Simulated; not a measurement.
# Sr2InTaO6, PBE: a self-consistent calculation at fixed positions

Program: an electronic-structure code (development build), plane waves with its own PAW datasets. The cell is strained, with displaced atoms. It was generated, and needn't be a real material.

## Input

Lengths are in Å, energies in eV and positions fractional. Keys for the starting density, mixing and convergence are left out.

```yaml
crystal:
  lattice:
    - [-0.058279, 4.186322, 4.200775]
    - [4.084626, -0.008608, 4.151104]
    - [4.138351, 4.190376, -0.062333]
  atoms:
    - { symbol: Sr, position: [0.208819, 0.269832, 0.269183] }
    - { symbol: Sr, position: [0.731522, 0.733575, 0.747195] }
    - { symbol: In, position: [0.973699, 0.012607, 0.017401] }
    - { symbol: Ta, position: [0.479251, 0.503973, 0.49617] }
    - { symbol: O, position: [0.754288, 0.244441, 0.252017] }
    - { symbol: O, position: [0.272854, 0.754885, 0.227652] }
    - { symbol: O, position: [0.255683, 0.70678, 0.770016] }
    - { symbol: O, position: [0.744473, 0.248913, 0.750145] }
    - { symbol: O, position: [0.281351, 0.248233, 0.720744] }
    - { symbol: O, position: [0.758402, 0.729606, 0.248363] }
kpoints:
  mp_grid: { grid: [4, 4, 4], shift: [0.0, 0.0, 0.5] }
magnetization:
  spin_polarized: false
scf:
  occupations: { method: cold, width: 0.0358 }
  lower_state_search: "off"
hamiltonian:
  pseudopotentials: { kind: paw }
  xc: pbe
basis:
  ecutwfc: 420
```

## Result

- Free energy: -26033.7603 eV per cell, -2603.3760 eV per atom (its zero depends on the PAW datasets)
- Energy extrapolated to zero smearing: -26033.7603 eV per cell
- Valence electrons: 82
- k-points at the start of the run: 32
- Spin: not polarised

Electrons near each atom are the smooth valence density's integral over a sphere (radii in Å: Sr 1.40, In 1.40, Ta 1.40, O 0.95). The spheres may overlap, only waves up to 11 Å⁻¹ are summed, and the values aren't ionic charges.

| Atom | Electrons |
|---|---|
| Sr 1 | 7.96 |
| Sr 2 | 7.95 |
| In 3 | 11.88 |
| Ta 4 | 11.61 |
| O 5 | 5.75 |
| O 6 | 5.70 |
| O 7 | 5.68 |
| O 8 | 5.67 |
| O 9 | 5.72 |
| O 10 | 5.68 |

Long-wave Fourier components of the smooth valence density, as the integral over the cell of the density times exp(-iG·r), in electrons:

| h k l | d, Å | Re | Im |
|---|---|---|---|
| 0 0 1 | 4.872 | 0.07 | -1.35 |
| 1 0 0 | 4.866 | -0.25 | 0.87 |
| 0 1 0 | 4.789 | -2.68 | -0.80 |
| 1 1 1 | 4.776 | 0.75 | -1.19 |
| 1 1 0 | 4.206 | 16.0 | 0.64 |
| 1 0 1 | 4.193 | 15.9 | -1.41 |
| 0 1 1 | 4.139 | 15.9 | 0.51 |
| 1 0 -1 | 2.991 | 13.5 | 5.44 |
| 0 1 -1 | 2.974 | 13.7 | 3.24 |
| 2 1 1 | 2.965 | 13.2 | 6.93 |
| 1 -1 0 | 2.947 | 13.2 | 4.85 |
| 1 1 2 | 2.944 | 13.3 | 1.38 |
| 1 2 1 | 2.912 | 13.5 | -1.99 |
| 1 1 -1 | 2.553 | 5.82 | 0.66 |

This state isn't known to be the ground state.
